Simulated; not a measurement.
# Ba3Co2O6, LDA: a self-consistent calculation at fixed positions

Program: an electronic-structure code (development build), plane waves with its own PAW datasets. The cell is a crystal's, with a point defect. It was generated, and needn't be a real material.

## Input

Lengths are in Å, energies in eV and positions fractional. Keys for the starting density, mixing and convergence are left out.

```yaml
crystal:
  lattice:
    - [2.818882, 4.948751, -0.010019]
    - [-2.815905, 4.947032, 0.001496]
    - [-0.01303, -0.005568, 6.370761]
  atoms:
    - { symbol: Ba, position: [0.633032, 0.360797, 0.824432] }
    - { symbol: Ba, position: [0.016902, 0.612676, 0.149298] }
    - { symbol: Ba, position: [0.376643, 0.999783, 0.499123] }
    - { symbol: Co, position: [0.484394, 0.512546, 0.340311] }
    - { symbol: Co, position: [0.026343, 0.489931, 0.662389] }
    - { symbol: O, position: [0.415274, 0.788907, 0.13657] }
    - { symbol: O, position: [0.84253, 0.370804, 0.479346] }
    - { symbol: O, position: [0.783756, 0.811688, 0.801873] }
    - { symbol: O, position: [0.183194, 0.211158, 0.865555] }
    - { symbol: O, position: [0.202381, 0.588335, 0.51887] }
    - { symbol: O, position: [0.591909, 0.185301, 0.171492] }
kpoints:
  mp_grid: { grid: [4, 4, 3], shift: [0.0, 0.5, 0.0] }
magnetization:
  spin_polarized: false
scf:
  occupations: { method: fermi_dirac }
  lower_state_search: "off"
hamiltonian:
  pseudopotentials: { kind: paw }
  xc: lda
basis:
  ecutwfc: 420
```

## Result

- Free energy: -30797.0984 eV per cell, -2799.7362 eV per atom (its zero depends on the PAW datasets)
- Energy extrapolated to zero smearing: -30796.9224 eV per cell
- Valence electrons: 100
- k-points at the start of the run: 24
- Spin: not polarised

Electrons near each atom are the smooth valence density's integral over a sphere (radii in Å: Ba 1.40, Co 1.39, O 0.95). The spheres may overlap, only waves up to 11 Å⁻¹ are summed, and the values aren't ionic charges.

| Atom | Electrons |
|---|---|
| Ba 1 | 7.44 |
| Ba 2 | 7.46 |
| Ba 3 | 7.50 |
| Co 4 | 17.45 |
| Co 5 | 18.27 |
| O 6 | 5.48 |
| O 7 | 5.60 |
| O 8 | 5.54 |
| O 9 | 5.52 |
| O 10 | 5.77 |
| O 11 | 5.51 |

Long-wave Fourier components of the smooth valence density, as its integral over the cell times exp(-iG·r), in electrons:

| h k l | d, Å | Re | Im |
|---|---|---|---|
| 0 0 1 | 6.371 | -15.3 | 0.96 |
| 1 1 0 | 4.948 | -6.29 | 1.99 |
| 1 0 0 | 4.898 | -4.06 | -4.37 |
| 0 1 0 | 4.895 | -33.6 | -1.60 |
| 1 1 -1 | 3.911 | -2.53 | 28.2 |
| 1 1 1 | 3.905 | -0.55 | -22.0 |
| 1 0 -1 | 3.891 | 0.56 | -20.3 |
| 0 1 1 | 3.887 | 22.8 | 0.37 |
| 0 1 -1 | 3.877 | 11.0 | 0.28 |
| 1 0 1 | 3.875 | -4.84 | 31.3 |
| 0 0 2 | 3.185 | -9.44 | -1.27 |
| 2 1 0 | 2.847 | -32.4 | 7.17 |
| 1 2 0 | 2.846 | -9.27 | -6.82 |
| 1 -1 0 | 2.817 | -10.4 | 2.31 |

This state isn't known to be the ground state.
